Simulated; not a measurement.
# Mg2S2, a composed functional: a self-consistent calculation at fixed positions

Program: an electronic-structure code (development build), plane waves with its own PAW datasets. The cell is a known structure type with other elements put in, at an estimated volume. It was generated, and needn't be a real material.

## Input

Lengths are in Å, energies in eV and positions fractional. Keys for the starting density, mixing and convergence are left out.

```yaml
crystal:
  lattice:
    - [1.964747, 3.403039, 0.0]
    - [-1.964747, 3.403039, 0.0]
    - [0.0, 0.0, 6.407479]
  atoms:
    - { symbol: Mg, position: [0.33333, 0.33334, 0.0] }
    - { symbol: Mg, position: [0.66666, 0.66667, 0.5] }
    - { symbol: S, position: [0.33333, 0.33334, 0.37679] }
    - { symbol: S, position: [0.66666, 0.66667, 0.87679] }
kpoints:
  mp_grid: { grid: [3, 3, 2], shift: [0, 0, 0] }
magnetization:
  spin_polarized: false
scf:
  occupations: { method: gaussian, width: 0.1596 }
hamiltonian:
  pseudopotentials: { kind: paw }
  xc:
    exchange: pbe
    correlation: pbe
    exx: { coeff: 0.207, omega: 0.285 }
basis:
  ecutwfc: 420
```

## Result

The hybrid ran on the mesh above. Its free energy and density were then corrected to a 5×5×3 mesh, by adding the change that a PBE run showed between the two meshes.

- Free energy: -5659.0038 eV per cell, -1414.7509 eV per atom (its zero depends on the PAW datasets)
- Valence electrons: 32
- k-points at the start of the run: 6
- Spin: not polarised

Electrons near each atom are the smooth valence density's integral over a sphere (radii in Å: Mg 1.40, S 1.32). The spheres may overlap, only waves up to 11 Å⁻¹ are summed, and the values aren't ionic charges.

| Atom | Electrons |
|---|---|
| Mg 1 | 9.18 |
| Mg 2 | 9.18 |
| S 3 | 5.52 |
| S 4 | 5.52 |

Long-wave Fourier components of the smooth valence density, as its integral over the cell times exp(-iG·r), in electrons:

| h k l | d, Å | Re | Im |
|---|---|---|---|
| 1 1 0 | 3.403 | -10.8 | 0.00 |
| 0 1 0 | 3.403 | -10.8 | 0.00 |
| 1 0 0 | 3.403 | -10.8 | 0.00 |
| 0 0 2 | 3.204 | 14.7 | 6.11 |
| 0 1 1 | 3.006 | -3.31 | -8.89 |
| 0 1 -1 | 3.006 | 3.31 | -8.89 |
| 1 0 1 | 3.006 | -3.31 | -8.89 |
| 1 0 -1 | 3.006 | 3.31 | -8.89 |
| 1 1 1 | 3.006 | 3.31 | 8.89 |
| 1 1 -1 | 3.006 | -3.31 | 8.89 |
| 0 1 2 | 2.333 | -6.37 | -1.44 |
| 0 1 -2 | 2.333 | -6.37 | 1.44 |
| 1 0 2 | 2.333 | -6.37 | -1.44 |
| 1 0 -2 | 2.333 | -6.37 | 1.44 |

This state isn't known to be the ground state.
